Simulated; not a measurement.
# O6Sr2Re, a composed functional: a self-consistent calculation at fixed positions

Program: an electronic-structure code (development build), plane waves with its own PAW datasets. The cell is a crystal's, with a point defect. It was generated, and needn't be a real material.

## Input

Lengths are in Å, energies in eV and positions fractional. Keys for the starting density, mixing and convergence are left out.

```yaml
crystal:
  lattice:
    - [-0.183247, 4.043456, 4.197042]
    - [4.191789, -0.088561, 4.102356]
    - [4.217027, 3.974008, -0.113799]
  atoms:
    - { symbol: O, position: [0.796195, 0.220942, 0.2077] }
    - { symbol: O, position: [0.201668, 0.786077, 0.214171] }
    - { symbol: O, position: [0.1914, 0.74369, 0.781212] }
    - { symbol: O, position: [0.770605, 0.25968, 0.735424] }
    - { symbol: O, position: [0.266401, 0.290701, 0.696462] }
    - { symbol: O, position: [0.726359, 0.77806, 0.21918] }
    - { symbol: Sr, position: [0.247646, 0.300494, 0.227729] }
    - { symbol: Sr, position: [0.708501, 0.782562, 0.703681] }
    - { symbol: Re, position: [0.971359, 0.976923, 0.000519] }
kpoints:
  mp_grid: { grid: [4, 4, 4], shift: [0.0, 0.5, 0.5] }
magnetization:
  spin_polarized: false
scf:
  occupations: { method: fermi_dirac }
  lower_state_search: "off"
hamiltonian:
  pseudopotentials: { kind: paw }
  xc: { exchange: r2scan, correlation: pbesol }
basis:
  ecutwfc: 500
```

## Result

- Free energy: -21438.6702 eV per cell, -2382.0745 eV per atom (its zero depends on the PAW datasets)
- Energy extrapolated to zero smearing: -21438.5655 eV per cell
- Valence electrons: 71
- k-points at the start of the run: 32
- Spin: not polarised

Electrons near each atom are the smooth valence density's integral over a sphere (radii in Å: O 0.95, Sr 1.40, Re 1.40). The spheres may overlap, only waves up to 11 Å⁻¹ are summed, and the values aren't ionic charges.

| Atom | Electrons |
|---|---|
| O 1 | 5.65 |
| O 2 | 5.73 |
| O 3 | 5.65 |
| O 4 | 5.62 |
| O 5 | 5.40 |
| O 6 | 5.66 |
| Sr 7 | 7.91 |
| Sr 8 | 7.89 |
| Re 9 | 14.49 |

Long-wave Fourier components of the smooth valence density, as its integral over the cell times exp(-iG·r), in electrons:

| h k l | d, Å | Re | Im |
|---|---|---|---|
| 1 0 0 | 4.957 | 14.0 | 2.09 |
| 0 0 1 | 4.849 | 12.6 | -0.26 |
| 0 1 0 | 4.819 | 11.5 | 1.80 |
| 1 1 1 | 4.683 | 14.6 | 3.86 |
| 0 1 1 | 4.290 | 8.97 | 1.27 |
| 1 1 0 | 4.203 | 8.00 | 7.80 |
| 1 0 1 | 4.051 | 9.45 | -1.10 |
| 1 0 -1 | 3.079 | 10.0 | 2.21 |
| 1 -1 0 | 3.003 | 8.41 | 4.62 |
| 1 2 1 | 2.931 | 6.95 | 0.32 |
| 0 1 -1 | 2.925 | 8.27 | 4.37 |
| 2 1 1 | 2.908 | 6.44 | 5.13 |
| 1 1 2 | 2.891 | 6.85 | 3.78 |
| 1 -1 -1 | 2.631 | 2.47 | 0.98 |

This state isn't known to be the ground state.
